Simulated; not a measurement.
# PbCuS3, a composed functional: a self-consistent calculation at fixed positions

Program: an electronic-structure code (development build), plane waves with its own PAW datasets. The cell is a known structure type with other elements put in, at an estimated volume. It was generated, and needn't be a real material.

## Input

Lengths are in Å, energies in eV and positions fractional. Keys for the starting density, mixing and convergence are left out.

```yaml
crystal:
  lattice:
    - [4.49264117, 0.0, 0.0]
    - [0.0, 4.49264117, 0.0]
    - [0.0, 0.0, 4.76466403]
  atoms:
    - { symbol: Pb, position: [0.0, 0.0, 0.0] }
    - { symbol: Cu, position: [0.5, 0.5, 0.5368], spin: 1.0 }
    - { symbol: S, position: [0.5, 0.5, 0.11] }
    - { symbol: S, position: [0.5, 0.0, 0.609] }
    - { symbol: S, position: [0.0, 0.5, 0.609] }
kpoints:
  mp_grid: { grid: [4, 4, 4], shift: [0, 0, 0] }
magnetization:
  spin_polarized: true
scf:
  occupations: { method: fermi_dirac, width: 0.0459 }
hamiltonian:
  pseudopotentials: { kind: paw }
  xc: { preset: r2scan0, exx: 0.328 }
basis:
  ecutwfc: 500
```

## Result

- Free energy: -21260.6679 eV per cell, -4252.1336 eV per atom (its zero depends on the PAW datasets)
- Energy extrapolated to zero smearing: -21260.6678 eV per cell
- Valence electrons: 51
- k-points at the start of the run: 18
- Spin: collinear, with every site's spin moment under 0.01 μB

Electrons near each atom are the smooth valence density's integral over a sphere (radii in Å: Pb 1.40, Cu 1.40, S 1.32). The spheres may overlap, only waves up to 11 Å⁻¹ are summed, and the values aren't ionic charges.

| Atom | Electrons |
|---|---|
| Pb 1 | 11.76 |
| Cu 2 | 19.23 |
| S 3 | 5.36 |
| S 4 | 5.30 |
| S 5 | 5.30 |

Long-wave Fourier components of the smooth valence density, as its integral over the cell times exp(-iG·r), in electrons:

| h k l | d, Å | Re | Im |
|---|---|---|---|
| 0 0 1 | 4.765 | -9.23 | 6.51 |
| 0 1 0 | 4.493 | -10.6 | 0.00 |
| 1 0 0 | 4.493 | -10.6 | 0.00 |
| 0 1 1 | 3.269 | 20.3 | -1.47 |
| 0 1 -1 | 3.269 | 20.3 | 1.47 |
| 1 0 1 | 3.269 | 20.3 | -1.47 |
| 1 0 -1 | 3.269 | 20.3 | 1.47 |
| 1 1 0 | 3.177 | 19.8 | 0.00 |
| 1 -1 0 | 3.177 | 19.8 | 0.00 |
| 1 1 1 | 2.643 | -2.19 | -0.78 |
| 1 1 -1 | 2.643 | -2.19 | 0.78 |
| 1 -1 1 | 2.643 | -2.19 | -0.78 |
| 1 -1 -1 | 2.643 | -2.19 | 0.78 |
| 0 0 2 | 2.382 | 18.1 | -10.3 |

This state isn't known to be the ground state.
